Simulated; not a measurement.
# Ba2H2Si2Ga2Ti, r2SCAN: a self-consistent calculation at fixed positions

Program: an electronic-structure code (development build), plane waves with its own PAW datasets. The cell is a stack of two films. It was generated, and needn't be a real material.

## Input

Lengths are in Å, energies in eV and positions fractional. Keys for the starting density, mixing and convergence are left out.

```yaml
crystal:
  lattice:
    - [3.488374, -0.017995, 0.081152]
    - [-1.759771, 2.986623, -0.028136]
    - [0.39482, 0.069887, 16.889313]
  atoms:
    - { symbol: Ba, position: [0.027491, 0.821432, 0.333966] }
    - { symbol: Ba, position: [0.041987, 0.818532, 0.764841] }
    - { symbol: H, position: [0.680224, 0.137359, 0.284369] }
    - { symbol: H, position: [0.690515, 0.135334, 0.71727] }
    - { symbol: Si, position: [0.369379, 0.474423, 0.098226] }
    - { symbol: Si, position: [0.333588, 0.470093, 0.531198] }
    - { symbol: Ga, position: [0.686153, 0.127687, 0.140707] }
    - { symbol: Ga, position: [0.691456, 0.143099, 0.57177] }
    - { symbol: Ti, position: [0.619573, 0.201103, 0.928693] }
kpoints:
  mp_grid: { grid: [6, 6, 1], shift: [0.0, 0.5, 0.0] }
magnetization:
  spin_polarized: false
scf:
  occupations: { method: gaussian, width: 0.2094 }
  lower_state_search: "off"
hamiltonian:
  pseudopotentials: { kind: paw }
  xc: r2scan
basis:
  ecutwfc: 500
```

## Result

- Free energy: -23316.7410 eV per cell, -2590.7490 eV per atom (its zero depends on the PAW datasets)
- Energy extrapolated to zero smearing: -23316.6611 eV per cell
- Valence electrons: 68
- k-points at the start of the run: 18
- Spin: not polarised

Electrons near each atom are the smooth valence density's integral over a sphere (radii in Å: Ba 1.40, H 0.66, Si 1.40, Ga 1.40, Ti 1.40). The spheres may overlap, only waves up to 11 Å⁻¹ are summed, and the values aren't ionic charges.

| Atom | Electrons |
|---|---|
| Ba 1 | 7.57 |
| Ba 2 | 7.62 |
| H 3 | 0.75 |
| H 4 | 0.75 |
| Si 5 | 3.93 |
| Si 6 | 4.02 |
| Ga 7 | 12.76 |
| Ga 8 | 12.79 |
| Ti 9 | 10.40 |

Long-wave Fourier components of the smooth valence density, as its integral over the cell times exp(-iG·r), in electrons:

| h k l | d, Å | Re | Im |
|---|---|---|---|
| 0 0 1 | 16.875 | 2.21 | 0.58 |
| 0 0 2 | 8.438 | 2.15 | -8.65 |
| 0 0 3 | 5.625 | -7.53 | 7.72 |
| 0 0 4 | 4.219 | -11.0 | -7.22 |
| 0 0 5 | 3.375 | -5.68 | 31.7 |
| 1 -1 0 | 3.022 | -21.9 | -2.14 |
| 1 0 0 | 2.994 | -7.30 | 20.0 |
| 1 -1 1 | 2.994 | 0.27 | -3.11 |
| 0 1 0 | 2.977 | 15.9 | -15.9 |
| 1 0 1 | 2.971 | -4.53 | 2.08 |
| 1 -1 -1 | 2.956 | -6.68 | -2.10 |
| 0 1 1 | 2.937 | 0.72 | -5.57 |
| 0 1 -1 | 2.928 | -0.24 | -3.72 |
| 1 0 -1 | 2.926 | -5.92 | 2.35 |

This state isn't known to be the ground state.
